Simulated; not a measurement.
# Sr4H8, PBE: a self-consistent calculation at fixed positions

Program: an electronic-structure code (development build), plane waves with its own PAW datasets. The cell is strained, with displaced atoms. It was generated, and needn't be a real material.

## Input

Lengths are in Å, energies in eV and positions fractional. Keys for the starting density, mixing and convergence are left out.

```yaml
crystal:
  lattice:
    - [7.248552, 0.020462, -0.045108]
    - [0.017734, 6.16674, -0.011675]
    - [-0.023804, -0.007109, 3.766128]
  atoms:
    - { symbol: Sr, position: [0.006095, 0.254617, 0.259993] }
    - { symbol: Sr, position: [0.002843, 0.744151, 0.732709] }
    - { symbol: Sr, position: [0.488139, 0.265865, 0.710027] }
    - { symbol: Sr, position: [0.499722, 0.744112, 0.214635] }
    - { symbol: H, position: [0.412272, 0.245004, 0.232132] }
    - { symbol: H, position: [0.583434, 0.769265, 0.785325] }
    - { symbol: H, position: [0.932435, 0.230992, 0.794376] }
    - { symbol: H, position: [0.086544, 0.722001, 0.266766] }
    - { symbol: H, position: [0.75355, 0.98866, 0.306842] }
    - { symbol: H, position: [0.244257, 0.013643, 0.786726] }
    - { symbol: H, position: [0.252837, 0.475238, 0.706153] }
    - { symbol: H, position: [0.773514, 0.517819, 0.331816] }
kpoints:
  mp_grid: { grid: [3, 3, 5], shift: [0.5, 0.5, 0.0] }
magnetization:
  spin_polarized: false
scf:
  occupations: { method: fermi_dirac }
  lower_state_search: "off"
hamiltonian:
  pseudopotentials: { kind: paw }
  xc: pbe
basis:
  ecutwfc: 420
```

## Result

- Free energy: -14304.2409 eV per cell, -1192.0201 eV per atom (its zero depends on the PAW datasets)
- Energy extrapolated to zero smearing: -14304.2409 eV per cell
- Valence electrons: 48
- k-points at the start of the run: 23
- Spin: not polarised

Electrons near each atom are the smooth valence density's integral over a sphere (radii in Å: Sr 1.40, H 0.66). The spheres may overlap, only waves up to 11 Å⁻¹ are summed, and the values aren't ionic charges.

| Atom | Electrons |
|---|---|
| Sr 1 | 8.22 |
| Sr 2 | 8.20 |
| Sr 3 | 8.24 |
| Sr 4 | 8.24 |
| H 5 | 0.74 |
| H 6 | 0.76 |
| H 7 | 0.75 |
| H 8 | 0.74 |
| H 9 | 0.62 |
| H 10 | 0.63 |
| H 11 | 0.66 |
| H 12 | 0.64 |

Long-wave Fourier components of the smooth valence density, as the integral over the cell of the density times exp(-iG·r), in electrons:

| h k l | d, Å | Re | Im |
|---|---|---|---|
| 1 0 0 | 7.248 | 0.31 | -1.24 |
| 0 1 0 | 6.167 | -1.46 | -0.05 |
| 1 1 0 | 4.710 | -0.94 | 0.19 |
| 1 -1 0 | 4.684 | 1.38 | 0.42 |
| 0 0 1 | 3.766 | -1.56 | 0.04 |
| 2 0 0 | 3.624 | 20.7 | 0.41 |
| 1 0 -1 | 3.359 | -2.58 | -0.34 |
| 1 0 1 | 3.325 | 0.79 | -0.47 |
| 0 1 -1 | 3.219 | 0.68 | 1.83 |
| 0 1 1 | 3.209 | 0.81 | 1.80 |
| 2 1 0 | 3.132 | 2.43 | -0.21 |
| 2 -1 0 | 3.117 | -4.36 | -0.18 |
| 0 2 0 | 3.083 | -19.5 | 0.20 |
| 1 1 -1 | 2.957 | 15.1 | -3.23 |

This state isn't known to be the ground state.
